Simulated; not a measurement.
# KAlS2O8, r2SCAN: a self-consistent calculation at fixed positions

Program: an electronic-structure code (development build), plane waves with its own PAW datasets. The cell is a known structure type with other elements put in, at an estimated volume, with no exact symmetry. It was generated, and needn't be a real material.

## Input

Lengths are in Å, energies in eV and positions fractional. Keys for the starting density, mixing and convergence are left out.

```yaml
crystal:
  lattice:
    - [4.73228604, 0.01341828, -0.03790023]
    - [-2.35452232, 4.07769257, 0.04609123]
    - [-0.06410639, 0.05301033, 7.96201059]
  atoms:
    - { symbol: K, position: [0.925505, 0.939266, 0.003423] }
    - { symbol: Al, position: [0.019533, 0.970159, 0.490516] }
    - { symbol: S, position: [0.319165, 0.684395, 0.229067] }
    - { symbol: S, position: [0.727225, 0.328977, 0.793673] }
    - { symbol: O, position: [0.321562, 0.678019, 0.01679] }
    - { symbol: O, position: [0.671599, 0.306755, 0.990386] }
    - { symbol: O, position: [0.292975, 0.287329, 0.317133] }
    - { symbol: O, position: [0.631608, 0.965832, 0.319678] }
    - { symbol: O, position: [0.982852, 0.671102, 0.310707] }
    - { symbol: O, position: [0.376197, 0.358758, 0.682154] }
    - { symbol: O, position: [0.989092, 0.653166, 0.648175] }
    - { symbol: O, position: [0.714375, 0.978532, 0.695642] }
kpoints:
  mp_grid: { grid: [5, 5, 3], shift: [0.5, 0.0, 0.0] }
magnetization:
  spin_polarized: false
scf:
  occupations: { method: fermi_dirac, width: 0.013 }
  lower_state_search: "off"
hamiltonian:
  pseudopotentials: { kind: paw }
  xc: r2scan
basis:
  ecutwfc: 500
```

## Result

- Free energy: -8433.2998 eV per cell, -702.7750 eV per atom (its zero depends on the PAW datasets)
- Energy extrapolated to zero smearing: -8433.2998 eV per cell
- Valence electrons: 72
- k-points at the start of the run: 38
- Spin: not polarised

Electrons near each atom are the smooth valence density's integral over a sphere (radii in Å: K 1.40, Al 1.40, S 1.32, O 0.95). The spheres may overlap, only waves up to 11 Å⁻¹ are summed, and the values aren't ionic charges.

| Atom | Electrons |
|---|---|
| K 1 | 7.95 |
| Al 2 | 2.33 |
| S 3 | 6.75 |
| S 4 | 6.27 |
| O 5 | 5.60 |
| O 6 | 5.70 |
| O 7 | 5.56 |
| O 8 | 5.75 |
| O 9 | 5.69 |
| O 10 | 5.45 |
| O 11 | 5.64 |
| O 12 | 5.52 |

Long-wave Fourier components of the smooth valence density, as the integral over the cell of the density times exp(-iG·r), in electrons:

| h k l | d, Å | Re | Im |
|---|---|---|---|
| 0 0 1 | 7.961 | 4.63 | -1.15 |
| 1 0 0 | 4.105 | 0.58 | 3.96 |
| 0 1 0 | 4.084 | 0.01 | 3.90 |
| 1 -1 0 | 4.084 | -1.58 | 0.51 |
| 0 0 2 | 3.980 | -8.10 | -0.55 |
| 1 -1 -1 | 3.664 | -5.76 | 0.76 |
| 1 0 -1 | 3.659 | 7.22 | 2.87 |
| 0 1 1 | 3.654 | 7.30 | -1.42 |
| 1 0 1 | 3.638 | -9.30 | 3.07 |
| 0 1 -1 | 3.614 | -4.85 | 2.22 |
| 1 -1 1 | 3.604 | 0.68 | 2.93 |
| 1 -1 -2 | 2.880 | -0.87 | -0.52 |
| 0 1 2 | 2.870 | 5.43 | 4.10 |
| 1 0 -2 | 2.868 | 4.51 | 2.63 |

This state isn't known to be the ground state.
